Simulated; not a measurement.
# O6Si2Ba6Os2, a composed functional: a self-consistent calculation at fixed positions

Program: an electronic-structure code (development build), plane waves with its own PAW datasets. The cell is a known structure type with other elements put in, at an estimated volume. It was generated, and needn't be a real material.

## Input

Lengths are in Å, energies in eV and positions fractional. Keys for the starting density, mixing and convergence are left out.

```yaml
crystal:
  lattice:
    - [2.80416933, 4.8569626, 0.0]
    - [-2.80416933, 4.8569626, 0.0]
    - [0.0, 0.0, 13.76703579]
  atoms:
    - { symbol: O, position: [0.5198, 0.5198, 0.25] }
    - { symbol: O, position: [0.4802, 0.0396, 0.75] }
    - { symbol: O, position: [0.9604, 0.5198, 0.25] }
    - { symbol: O, position: [0.4802, 0.4802, 0.75] }
    - { symbol: O, position: [0.5198, 0.9604, 0.25] }
    - { symbol: O, position: [0.0396, 0.4802, 0.75] }
    - { symbol: Si, position: [0.3333, 0.3334, 0.75] }
    - { symbol: Si, position: [0.6666, 0.6667, 0.25] }
    - { symbol: Ba, position: [0.3333, 0.3334, 0.09766] }
    - { symbol: Ba, position: [0.6666, 0.6667, 0.59766] }
    - { symbol: Ba, position: [0.3333, 0.3334, 0.40234] }
    - { symbol: Ba, position: [0.6667, 0.6667, 0.90234] }
    - { symbol: Ba, position: [0.0, 0.0, 0.25] }
    - { symbol: Ba, position: [0.0, 0.0, 0.75] }
    - { symbol: Os, position: [0.0, 0.0, 0.0] }
    - { symbol: Os, position: [0.0, 0.0, 0.5] }
kpoints:
  mp_grid: { grid: [4, 4, 2], shift: [0.0, 0.0, 0.0] }
magnetization:
  spin_polarized: false
scf:
  occupations: { method: cold, width: 0.1145 }
  lower_state_search: "off"
hamiltonian:
  pseudopotentials: { kind: paw }
  xc:
    exchange: { pbe: { weight: 1.0, kappa: 1.038, mu: 0.102 } }
    correlation: pbesol
basis:
  ecutwfc: 420
```

## Result

- Free energy: -62073.5971 eV per cell, -3879.5998 eV per atom (its zero depends on the PAW datasets)
- Energy extrapolated to zero smearing: -62073.6086 eV per cell
- Valence electrons: 136
- k-points at the start of the run: 20
- Spin: not polarised

Electrons near each atom are the smooth valence density's integral over a sphere (radii in Å: O 0.95, Si 1.40, Ba 1.40, Os 1.40). The spheres may overlap, only waves up to 11 Å⁻¹ are summed, and the values aren't ionic charges.

| Atom | Electrons |
|---|---|
| O 1 | 5.95 |
| O 2 | 5.95 |
| O 3 | 5.95 |
| O 4 | 5.95 |
| O 5 | 5.95 |
| O 6 | 5.95 |
| Si 7 | 9.45 |
| Si 8 | 9.45 |
| Ba 9 | 7.38 |
| Ba 10 | 7.38 |
| Ba 11 | 7.38 |
| Ba 12 | 7.38 |
| Ba 13 | 7.42 |
| Ba 14 | 7.42 |
| Os 15 | 14.55 |
| Os 16 | 14.55 |

Long-wave Fourier components of the smooth valence density, as its integral over the cell times exp(-iG·r), in electrons:

| h k l | d, Å | Re | Im |
|---|---|---|---|
| 0 0 2 | 6.883 | -16.6 | 0.00 |
| 0 1 0 | 4.857 | 12.6 | 0.00 |
| 1 0 0 | 4.857 | 12.6 | 0.00 |
| 1 1 0 | 4.857 | 12.6 | 0.00 |
| 0 1 1 | 4.580 | -2.94 | 0.00 |
| 0 1 -1 | 4.580 | 2.94 | 0.00 |
| 1 0 1 | 4.580 | -2.94 | 0.00 |
| 1 0 -1 | 4.580 | 2.95 | 0.00 |
| 1 1 1 | 4.580 | 2.94 | 0.00 |
| 1 1 -1 | 4.580 | -2.95 | 0.00 |
| 0 1 2 | 3.969 | 21.6 | 0.00 |
| 0 1 -2 | 3.969 | 21.6 | 0.00 |
| 1 0 2 | 3.969 | 21.6 | 0.00 |
| 1 0 -2 | 3.969 | 21.6 | 0.00 |

This state isn't known to be the ground state.
